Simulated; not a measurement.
# Sr4Cr2F6, r2SCAN: a self-consistent calculation at fixed positions

Program: an electronic-structure code (development build), plane waves with its own PAW datasets. The cell is a known structure type with other elements put in, at an estimated volume. It was generated, and needn't be a real material.

## Input

Lengths are in Å, energies in eV and positions fractional. Keys for the starting density, mixing and convergence are left out.

```yaml
crystal:
  lattice:
    - [0.0, 3.66847029, 0.0]
    - [8.2188643, 0.0, 0.0]
    - [2.05471608, 1.83423515, -6.64547875]
  atoms:
    - { symbol: Sr, position: [0.355, 0.1775, 0.29] }
    - { symbol: Sr, position: [0.355, 0.6775, 0.29] }
    - { symbol: Sr, position: [0.645, 0.3225, 0.71] }
    - { symbol: Sr, position: [0.645, 0.8225, 0.71] }
    - { symbol: Cr, position: [0.0, 0.0, 0.0] }
    - { symbol: Cr, position: [0.0, 0.5, 0.0] }
    - { symbol: F, position: [0.0, 0.25, 0.0] }
    - { symbol: F, position: [0.0, 0.75, 0.0] }
    - { symbol: F, position: [0.16, 0.08, 0.68] }
    - { symbol: F, position: [0.16, 0.58, 0.68] }
    - { symbol: F, position: [0.84, 0.42, 0.32] }
    - { symbol: F, position: [0.84, 0.92, 0.32] }
kpoints:
  mp_grid: { grid: [5, 3, 3], shift: [0.5, 0.5, 0.0] }
magnetization:
  spin_polarized: true
scf:
  occupations: { method: fermi_dirac }
hamiltonian:
  pseudopotentials: { kind: paw }
  xc: r2scan
basis:
  ecutwfc: 500
```

## Result

- Free energy: -25854.0811 eV per cell, -2154.5068 eV per atom (its zero depends on the PAW datasets)
- Energy extrapolated to zero smearing: -25854.0076 eV per cell
- Valence electrons: 110
- k-points at the start of the run: 23
- Spin: collinear
- Total spin moment of the cell: about 9.5 μB

Electrons near each atom are the smooth valence density's integral over a sphere (radii in Å: Sr 1.40, Cr 1.40, F 0.96). The spheres may overlap, only waves up to 11 Å⁻¹ are summed, and the values aren't ionic charges. The spin moments are the program's own, from other spheres that don't overlap.

| Atom | Electrons | Spin moment, μB |
|---|---|---|
| Sr 1 | 8.07 | 0.05 |
| Sr 2 | 8.07 | 0.05 |
| Sr 3 | 8.07 | 0.05 |
| Sr 4 | 8.07 | 0.05 |
| Cr 5 | 13.35 | 3.28 |
| Cr 6 | 13.35 | 3.28 |
| F 7 | 6.79 | 0.05 |
| F 8 | 6.79 | 0.05 |
| F 9 | 6.73 | 0.04 |
| F 10 | 6.73 | 0.04 |
| F 11 | 6.73 | 0.04 |
| F 12 | 6.73 | 0.04 |

Long-wave Fourier components of the smooth valence density, as its integral over the cell times exp(-iG·r), in electrons:

| h k l | d, Å | Re | Im |
|---|---|---|---|
| 0 0 1 | 6.646 | 19.5 | 0.00 |
| 0 2 1 | 3.926 | 8.39 | 0.00 |
| 0 2 0 | 3.926 | 8.39 | 0.00 |
| 1 0 1 | 3.536 | 31.0 | 0.00 |
| 1 0 0 | 3.536 | 31.0 | 0.00 |
| 0 0 2 | 3.323 | -0.84 | 0.00 |
| 0 2 2 | 3.013 | 3.60 | 0.00 |
| 0 2 -1 | 3.013 | 3.60 | 0.00 |
| 1 0 -1 | 2.825 | 23.1 | 0.00 |
| 1 0 2 | 2.825 | 23.1 | 0.00 |
| 1 2 1 | 2.737 | 44.4 | 0.00 |
| 1 -2 0 | 2.737 | 44.4 | 0.00 |
| 1 2 2 | 2.530 | -5.47 | 0.00 |
| 1 -2 -1 | 2.530 | -5.47 | 0.00 |

A later search on this cell and these settings reached a state 1.5 meV per atom lower, so the state above isn't the ground state.
